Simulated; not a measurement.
# NaInO2, r2SCAN: a self-consistent calculation at fixed positions

Program: an electronic-structure code (development build), plane waves with its own PAW datasets. The cell is a known structure type with other elements put in, at an estimated volume, with no exact symmetry. It was generated, and needn't be a real material.

## Input

Lengths are in Å, energies in eV and positions fractional. Keys for the starting density, mixing and convergence are left out.

```yaml
crystal:
  lattice:
    - [1.49066209, 2.60500357, -0.01458392]
    - [-1.61111046, 2.67454481, -0.00641272]
    - [0.02506909, -1.78222314, 5.5961168]
  atoms:
    - { symbol: Na, position: [0.999426, 0.985758, 0.99578] }
    - { symbol: In, position: [0.506872, 0.503289, 0.49932] }
    - { symbol: O, position: [0.213912, 0.232776, 0.685006] }
    - { symbol: O, position: [0.787382, 0.743481, 0.319507] }
kpoints:
  mp_grid: { grid: [7, 7, 3], shift: [0.0, 0.0, 0.5] }
magnetization:
  spin_polarized: false
scf:
  occupations: { method: fermi_dirac, width: 0.0147 }
  lower_state_search: "off"
hamiltonian:
  pseudopotentials: { kind: paw }
  xc: r2scan
basis:
  ecutwfc: 500
```

## Result

- Free energy: -8238.6583 eV per cell, -2059.6646 eV per atom (its zero depends on the PAW datasets)
- Energy extrapolated to zero smearing: -8238.6583 eV per cell
- Valence electrons: 34
- k-points at the start of the run: 74
- Spin: not polarised

Electrons near each atom are the smooth valence density's integral over a sphere (radii in Å: Na 1.40, In 1.40, O 0.95). The spheres may overlap, only waves up to 11 Å⁻¹ are summed, and the values aren't ionic charges.

| Atom | Electrons |
|---|---|
| Na 1 | 8.36 |
| In 2 | 12.37 |
| O 3 | 5.85 |
| O 4 | 5.87 |

Long-wave Fourier components of the smooth valence density, as the integral over the cell of the density times exp(-iG·r), in electrons:

| h k l | d, Å | Re | Im |
|---|---|---|---|
| 0 0 1 | 5.589 | -7.38 | 0.24 |
| 0 0 2 | 2.795 | 7.69 | 0.57 |
| 0 1 0 | 2.692 | -0.25 | 0.73 |
| 1 1 -1 | 2.609 | 0.92 | 0.97 |
| 0 1 -1 | 2.592 | 5.24 | -0.45 |
| 1 0 0 | 2.586 | 1.53 | 0.30 |
| 1 1 0 | 2.510 | 4.81 | -0.38 |
| 1 0 -1 | 2.508 | 4.69 | -0.52 |
| 0 1 1 | 2.286 | 18.2 | 0.98 |
| 1 1 -2 | 2.241 | 17.4 | 0.42 |
| 1 0 1 | 2.214 | 16.9 | -0.15 |
| 0 1 -2 | 2.115 | 5.04 | 0.85 |
| 1 0 -2 | 2.074 | 4.05 | 0.08 |
| 1 1 1 | 2.065 | 4.37 | 1.19 |

This state isn't known to be the ground state.
